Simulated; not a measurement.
# Sn8Ru2Li2, r2SCAN: a self-consistent calculation at fixed positions

Program: an electronic-structure code (development build), plane waves with its own PAW datasets. The cell matches entry 1536686 of the Crystallography Open Database, at 1.011 times its volume per atom.

## Input

Lengths are in Å, energies in eV and positions fractional. Keys for the starting density, mixing and convergence are left out.

```yaml
crystal:
  lattice:
    - [-3.32482687, 3.32482687, 5.60475259]
    - [3.32482687, -3.32482687, 5.60475259]
    - [3.32482687, 3.32482687, -5.60475259]
  atoms:
    - { symbol: Sn, position: [0.70283, 0.52337, 0.5] }
    - { symbol: Sn, position: [0.52337, 0.02337, 0.82054] }
    - { symbol: Sn, position: [0.02337, 0.20283, 0.5] }
    - { symbol: Sn, position: [0.20283, 0.70283, 0.17946] }
    - { symbol: Sn, position: [0.79717, 0.29717, 0.82054] }
    - { symbol: Sn, position: [0.97663, 0.79717, 0.5] }
    - { symbol: Sn, position: [0.47663, 0.97663, 0.17946] }
    - { symbol: Sn, position: [0.29717, 0.47663, 0.5] }
    - { symbol: Ru, position: [0.25, 0.25, 0.0] }
    - { symbol: Ru, position: [0.75, 0.75, 0.0] }
    - { symbol: Li, position: [0.0, 0.0, 0.0] }
    - { symbol: Li, position: [0.5, 0.5, 0.0] }
kpoints:
  mp_grid: { grid: [3, 3, 4], shift: [0.0, 0.0, 0.5] }
magnetization:
  spin_polarized: false
scf:
  occupations: { method: fermi_dirac }
  lower_state_search: "off"
hamiltonian:
  pseudopotentials: { kind: paw }
  xc: r2scan
basis:
  ecutwfc: 500
```

## Result

- Free energy: -60503.5665 eV per cell, -5041.9639 eV per atom (its zero depends on the PAW datasets)
- Energy extrapolated to zero smearing: -60503.4948 eV per cell
- Valence electrons: 150
- k-points at the start of the run: 12
- Spin: not polarised

Electrons near each atom are the smooth valence density's integral over a sphere (radii in Å: Sn 1.40, Ru 1.40, Li 1.40). The spheres may overlap, only waves up to 11 Å⁻¹ are summed, and the values aren't ionic charges.

| Atom | Electrons |
|---|---|
| Sn 1 | 12.28 |
| Sn 2 | 12.28 |
| Sn 3 | 12.28 |
| Sn 4 | 12.28 |
| Sn 5 | 12.28 |
| Sn 6 | 12.28 |
| Sn 7 | 12.28 |
| Sn 8 | 12.28 |
| Ru 9 | 15.21 |
| Ru 10 | 15.21 |
| Li 11 | 2.84 |
| Li 12 | 2.84 |

Long-wave Fourier components of the smooth valence density, as its integral over the cell times exp(-iG·r), in electrons:

| h k l | d, Å | Re | Im |
|---|---|---|---|
| 1 1 -1 | 5.605 | -36.5 | 0.00 |
| 0 0 1 | 4.702 | 5.70 | 0.00 |
| 1 -1 0 | 4.702 | 5.72 | 0.00 |
| 0 2 -1 | 3.602 | -15.2 | 0.00 |
| 1 1 0 | 3.602 | -15.2 | 0.00 |
| 1 1 -2 | 3.602 | -15.2 | 0.00 |
| 2 0 -1 | 3.602 | -15.2 | 0.00 |
| 1 -1 1 | 3.325 | -5.11 | 0.00 |
| 1 -1 -1 | 3.325 | -5.11 | 0.00 |
| 0 1 1 | 2.874 | 31.3 | 0.00 |
| 0 1 -2 | 2.874 | -31.3 | 0.00 |
| 1 0 1 | 2.874 | -31.3 | 0.00 |
| 1 -2 0 | 2.874 | -31.3 | 0.00 |
| 1 -2 1 | 2.874 | 31.3 | 0.00 |

This state isn't known to be the ground state.
